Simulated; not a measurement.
# Pd4Ta2, a composed functional: a self-consistent calculation at fixed positions

Program: an electronic-structure code (development build), plane waves with its own PAW datasets. The cell is a slab in vacuum. It was generated, and needn't be a real material.

## Input

Lengths are in Å, energies in eV and positions fractional. Keys for the starting density, mixing and convergence are left out.

```yaml
crystal:
  lattice:
    - [3.777664, 0.0, 0.0]
    - [-1.768998, -4.3315, 0.0]
    - [0.0, 0.0, 21.62206125]
  atoms:
    - { symbol: Pd, position: [0.352669, 0.697907, 0.39311701] }
    - { symbol: Pd, position: [0.414311, 0.9104, 0.51835113] }
    - { symbol: Pd, position: [0.722606, 0.498826, 0.48725555] }
    - { symbol: Pd, position: [0.750841, 0.648269, 0.60688299] }
    - { symbol: Ta, position: [0.021879, 0.112023, 0.43914718] }
    - { symbol: Ta, position: [0.071722, 0.325256, 0.56460183] }
kpoints:
  mp_grid: { grid: [5, 4, 1], shift: [0.5, 0.0, 0.0] }
magnetization:
  spin_polarized: false
scf:
  occupations: { method: fermi_dirac }
  lower_state_search: "off"
hamiltonian:
  pseudopotentials: { kind: paw }
  xc: { exchange: r2scan, correlation: pbesol }
efield:
  axis: 3
  dipole_correction: true
  amplitude: 0.135
basis:
  ecutwfc: 500
```

## Result

- Free energy: -47885.6377 eV per cell, -7980.9396 eV per atom (its zero depends on the PAW datasets)
- Energy extrapolated to zero smearing: -47885.5477 eV per cell
- Valence electrons: 98
- k-points at the start of the run: 11
- Spin: not polarised

Electrons near each atom are the smooth valence density's integral over a sphere (radii in Å: Pd 1.40, Ta 1.40). The spheres may overlap, only waves up to 11 Å⁻¹ are summed, and the values aren't ionic charges.

| Atom | Electrons |
|---|---|
| Pd 1 | 17.24 |
| Pd 2 | 17.64 |
| Pd 3 | 17.73 |
| Pd 4 | 17.39 |
| Ta 5 | 11.06 |
| Ta 6 | 11.27 |

Long-wave Fourier components of the smooth valence density, as the integral over the cell of the density times exp(-iG·r), in electrons:

| h k l | d, Å | Re | Im |
|---|---|---|---|
| 0 0 1 | 21.622 | -87.0 | 0.88 |
| 0 0 2 | 10.811 | 59.0 | -1.59 |
| 0 0 3 | 7.207 | -26.1 | 1.99 |
| 0 0 4 | 5.405 | 0.80 | -2.06 |
| 0 1 0 | 4.332 | -12.8 | 18.9 |
| 0 0 5 | 4.324 | 9.73 | 1.87 |
| 0 1 1 | 4.247 | 11.4 | -18.5 |
| 0 1 -1 | 4.247 | 8.60 | -10.4 |
| 0 1 2 | 4.021 | -5.17 | 9.58 |
| 0 1 -2 | 4.021 | -1.21 | -2.71 |
| 0 1 3 | 3.713 | -2.90 | 2.78 |
| 0 1 -3 | 3.713 | -5.52 | 13.4 |
| 0 0 6 | 3.604 | -6.04 | -1.54 |
| 1 0 0 | 3.497 | -6.75 | 4.39 |

This state isn't known to be the ground state.
